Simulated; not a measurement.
# Be16C, LDA: a self-consistent calculation at fixed positions

Program: an electronic-structure code (development build), plane waves with its own PAW datasets. The cell is a crystal's, with a point defect. It was generated, and needn't be a real material.

## Input

Lengths are in Å, energies in eV and positions fractional. Keys for the starting density, mixing and convergence are left out.

```yaml
crystal:
  lattice:
    - [2.41183, 4.069494, 0.055988]
    - [-2.194727, 3.994704, 3.510851]
    - [2.319784, -3.965797, 3.558798]
  atoms:
    - { symbol: Be, position: [0.176213, 0.205784, 0.053782] }
    - { symbol: Be, position: [0.15033, 0.724822, 0.540936] }
    - { symbol: Be, position: [0.194037, 0.952097, 0.294059] }
    - { symbol: Be, position: [0.167632, 0.445821, 0.768428] }
    - { symbol: Be, position: [0.663507, 0.21215, 0.035913] }
    - { symbol: Be, position: [0.651601, 0.717574, 0.560596] }
    - { symbol: Be, position: [0.669558, 0.947054, 0.298556] }
    - { symbol: Be, position: [0.677988, 0.448417, 0.794612] }
    - { symbol: Be, position: [0.320519, 0.55025, 0.207229] }
    - { symbol: Be, position: [0.338674, 0.046043, 0.714884] }
    - { symbol: Be, position: [0.320123, 0.30377, 0.455284] }
    - { symbol: Be, position: [0.325967, 0.786173, 0.940468] }
    - { symbol: Be, position: [0.828215, 0.550765, 0.219598] }
    - { symbol: Be, position: [0.816797, 0.048307, 0.71879] }
    - { symbol: Be, position: [0.846954, 0.295788, 0.449536] }
    - { symbol: Be, position: [0.842425, 0.800743, 0.96943] }
    - { symbol: C, position: [0.028384, 0.953257, 0.973318] }
kpoints:
  mp_grid: { grid: [5, 4, 4], shift: [0.0, 0.5, 0.5] }
magnetization:
  spin_polarized: false
scf:
  occupations: { method: gaussian, width: 0.0974 }
  lower_state_search: "off"
hamiltonian:
  pseudopotentials: { kind: paw }
  xc: lda
basis:
  ecutwfc: 420
```

## Result

- Free energy: -1648.5408 eV per cell, -96.9730 eV per atom (its zero depends on the PAW datasets)
- Energy extrapolated to zero smearing: -1648.5327 eV per cell
- Valence electrons: 36
- k-points at the start of the run: 40
- Spin: not polarised

Electrons near each atom are the smooth valence density's integral over a sphere (radii in Å: Be 1.31, C 1.06). The spheres may overlap, only waves up to 11 Å⁻¹ are summed, and the values aren't ionic charges.

| Atom | Electrons |
|---|---|
| Be 1 | 2.66 |
| Be 2 | 2.33 |
| Be 3 | 2.76 |
| Be 4 | 2.32 |
| Be 5 | 2.56 |
| Be 6 | 2.33 |
| Be 7 | 2.27 |
| Be 8 | 2.24 |
| Be 9 | 2.21 |
| Be 10 | 2.35 |
| Be 11 | 2.35 |
| Be 12 | 3.49 |
| Be 13 | 2.33 |
| Be 14 | 3.18 |
| Be 15 | 2.27 |
| Be 16 | 3.29 |
| C 17 | 4.69 |

Long-wave Fourier components of the smooth valence density, as its integral over the cell times exp(-iG·r), in electrons:

| h k l | d, Å | Re | Im |
|---|---|---|---|
| 0 0 1 | 5.348 | 3.17 | 0.72 |
| 0 1 0 | 5.212 | 3.42 | 1.10 |
| 1 0 0 | 4.104 | 3.10 | -0.72 |
| 1 1 -1 | 4.023 | 3.68 | -0.14 |
| 1 1 0 | 3.974 | 2.71 | 0.35 |
| 0 1 -1 | 3.970 | 3.11 | 0.17 |
| 1 0 -1 | 3.887 | 2.90 | -0.62 |
| 0 1 1 | 3.533 | 2.92 | 1.34 |
| 1 0 1 | 2.857 | 2.27 | -0.01 |
| 1 -1 0 | 2.784 | 2.02 | -1.05 |
| 1 1 -2 | 2.772 | 2.45 | -0.69 |
| 1 2 -1 | 2.762 | 2.48 | 0.41 |
| 1 1 1 | 2.724 | 2.29 | 0.93 |
| 0 0 2 | 2.674 | 1.88 | 0.84 |

This state isn't known to be the ground state.
